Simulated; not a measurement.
# Ni4Li2Sn2, r2SCAN +U: a self-consistent calculation at fixed positions

Program: an electronic-structure code (development build), plane waves with its own PAW datasets. The cell is strained, with displaced atoms. It was generated, and needn't be a real material.

## Input

Lengths are in Å, energies in eV and positions fractional. Keys for the starting density, mixing and convergence are left out.

```yaml
crystal:
  lattice:
    - [-3.028934, -0.003192, 2.977424]
    - [2.989199, -0.019087, 2.93769]
    - [-0.015895, 6.001552, -0.022279]
  atoms:
    - { symbol: Ni, position: [0.981367, 0.494652, 0.240664] }
    - { symbol: Ni, position: [0.499595, 0.011797, 0.764287] }
    - { symbol: Ni, position: [0.986677, 0.506964, 0.745537] }
    - { symbol: Ni, position: [0.504073, 0.005334, 0.250326] }
    - { symbol: Li, position: [0.017387, 0.009452, 0.483756] }
    - { symbol: Li, position: [0.501854, 0.495509, 0.989817] }
    - { symbol: Sn, position: [0.997777, 0.998063, 0.008151] }
    - { symbol: Sn, position: [0.487781, 0.491297, 0.49384] }
kpoints:
  mp_grid: { grid: [4, 4, 3], shift: [0.0, 0.0, 0.5] }
magnetization:
  spin_polarized: false
scf:
  occupations: { method: cold, width: 0.049 }
  lower_state_search: "off"
hamiltonian:
  pseudopotentials: { kind: paw }
  xc: r2scan
  hubbard:
    projectors: all-electron-ortho-atomic
    sites: [{ species: Ni, l: d, u_eff: 4.89 }]
basis:
  ecutwfc: 500
```

## Result

- Free energy: -35862.1856 eV per cell, -4482.7732 eV per atom (its zero depends on the PAW datasets)
- Energy extrapolated to zero smearing: -35862.1847 eV per cell
- Valence electrons: 106
- k-points at the start of the run: 26
- Spin: not polarised

Electrons near each atom are the smooth valence density's integral over a sphere (radii in Å: Ni 1.38, Li 1.40, Sn 1.40). The spheres may overlap, only waves up to 11 Å⁻¹ are summed, and the values aren't ionic charges.

| Atom | Electrons |
|---|---|
| Ni 1 | 17.84 |
| Ni 2 | 17.75 |
| Ni 3 | 17.76 |
| Ni 4 | 17.85 |
| Li 5 | 3.15 |
| Li 6 | 3.20 |
| Sn 7 | 12.60 |
| Sn 8 | 12.54 |

Eigenvalues of the Hubbard occupation matrices (for one spin):

- Ni 1 3d: 0.90 0.92 0.92 0.92 0.93
- Ni 2 3d: 0.90 0.92 0.92 0.93 0.93
- Ni 3 3d: 0.90 0.92 0.92 0.93 0.93
- Ni 4 3d: 0.90 0.92 0.92 0.93 0.93

Long-wave Fourier components of the smooth valence density, as its integral over the cell times exp(-iG·r), in electrons:

| h k l | d, Å | Re | Im |
|---|---|---|---|
| 0 0 1 | 6.001 | 1.98 | -1.22 |
| 1 0 0 | 4.247 | -0.14 | 2.62 |
| 0 1 0 | 4.190 | -0.02 | -2.17 |
| 1 0 -1 | 3.469 | 12.5 | 1.48 |
| 1 0 1 | 3.464 | 14.1 | 0.80 |
| 0 1 -1 | 3.450 | 15.5 | 1.09 |
| 0 1 1 | 3.421 | 14.3 | -0.04 |
| 1 -1 0 | 3.009 | -34.7 | -4.06 |
| 0 0 2 | 3.001 | -34.7 | 0.57 |
| 1 1 0 | 2.957 | -34.6 | 0.17 |
| 1 -1 1 | 2.696 | -0.06 | -0.84 |
| 1 -1 -1 | 2.684 | -2.99 | 0.34 |
| 1 1 -1 | 2.661 | 0.14 | 0.35 |
| 1 1 1 | 2.645 | -2.99 | -1.26 |

This state isn't known to be the ground state.
